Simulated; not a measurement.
# HfLi2F6, a composed functional: a self-consistent calculation at fixed positions

Program: an electronic-structure code (development build), plane waves with its own PAW datasets. The cell matches entry 4331655 of the Crystallography Open Database, at 1.035 times its volume per atom.

## Input

Lengths are in Å, energies in eV and positions fractional. Keys for the starting density, mixing and convergence are left out.

```yaml
crystal:
  lattice:
    - [2.515854, 4.357584, 0.0]
    - [-2.515854, 4.357584, 0.0]
    - [0.0, 0.0, 4.698034]
  atoms:
    - { symbol: Hf, position: [0.0, 0.0, 0.0] }
    - { symbol: Li, position: [0.3333, 0.3334, 0.5] }
    - { symbol: Li, position: [0.6667, 0.6666, 0.5] }
    - { symbol: F, position: [0.0, 0.3278, 0.2554] }
    - { symbol: F, position: [0.6722, 0.0, 0.2554] }
    - { symbol: F, position: [0.3278, 0.6722, 0.2554] }
    - { symbol: F, position: [0.6722, 0.3278, 0.7446] }
    - { symbol: F, position: [0.3278, 0.0, 0.7446] }
    - { symbol: F, position: [0.0, 0.6722, 0.7446] }
kpoints:
  mp_grid: { grid: [4, 4, 4], shift: [0.0, 0.0, 0.5] }
magnetization:
  spin_polarized: false
scf:
  occupations: { method: fermi_dirac }
  lower_state_search: "off"
hamiltonian:
  pseudopotentials: { kind: paw }
  xc: { exchange: { rpbe: 0.42, slater: 0.58 }, correlation: pbe }
basis:
  ecutwfc: 420
```

## Result

- Free energy: -20725.3188 eV per cell, -2302.8132 eV per atom (its zero depends on the PAW datasets)
- Energy extrapolated to zero smearing: -20725.3188 eV per cell
- Valence electrons: 74
- k-points at the start of the run: 20
- Spin: not polarised

Electrons near each atom are the smooth valence density's integral over a sphere (radii in Å: Hf 1.40, Li 1.40, F 0.96). The spheres may overlap, only waves up to 11 Å⁻¹ are summed, and the values aren't ionic charges.

| Atom | Electrons |
|---|---|
| Hf 1 | 24.30 |
| Li 2 | 3.32 |
| Li 3 | 3.32 |
| F 4 | 6.72 |
| F 5 | 6.72 |
| F 6 | 6.72 |
| F 7 | 6.72 |
| F 8 | 6.72 |
| F 9 | 6.72 |

Long-wave Fourier components of the smooth valence density, as its integral over the cell times exp(-iG·r), in electrons:

| h k l | d, Å | Re | Im |
|---|---|---|---|
| 0 0 1 | 4.698 | 15.4 | 0.00 |
| 0 1 0 | 4.358 | 19.2 | 0.00 |
| 1 0 0 | 4.358 | 19.3 | 0.00 |
| 1 1 0 | 4.358 | 19.3 | 0.00 |
| 0 1 1 | 3.195 | 19.8 | 0.00 |
| 0 1 -1 | 3.195 | 19.8 | 0.00 |
| 1 0 1 | 3.195 | 19.8 | 0.00 |
| 1 0 -1 | 3.195 | 19.8 | 0.00 |
| 1 1 1 | 3.195 | 19.8 | 0.00 |
| 1 1 -1 | 3.195 | 19.8 | 0.00 |
| 1 2 0 | 2.516 | 3.97 | 0.00 |
| 1 -1 0 | 2.516 | 3.97 | 0.00 |
| 2 1 0 | 2.516 | 3.97 | 0.00 |
| 0 0 2 | 2.349 | -10.2 | 0.00 |

This state isn't known to be the ground state.
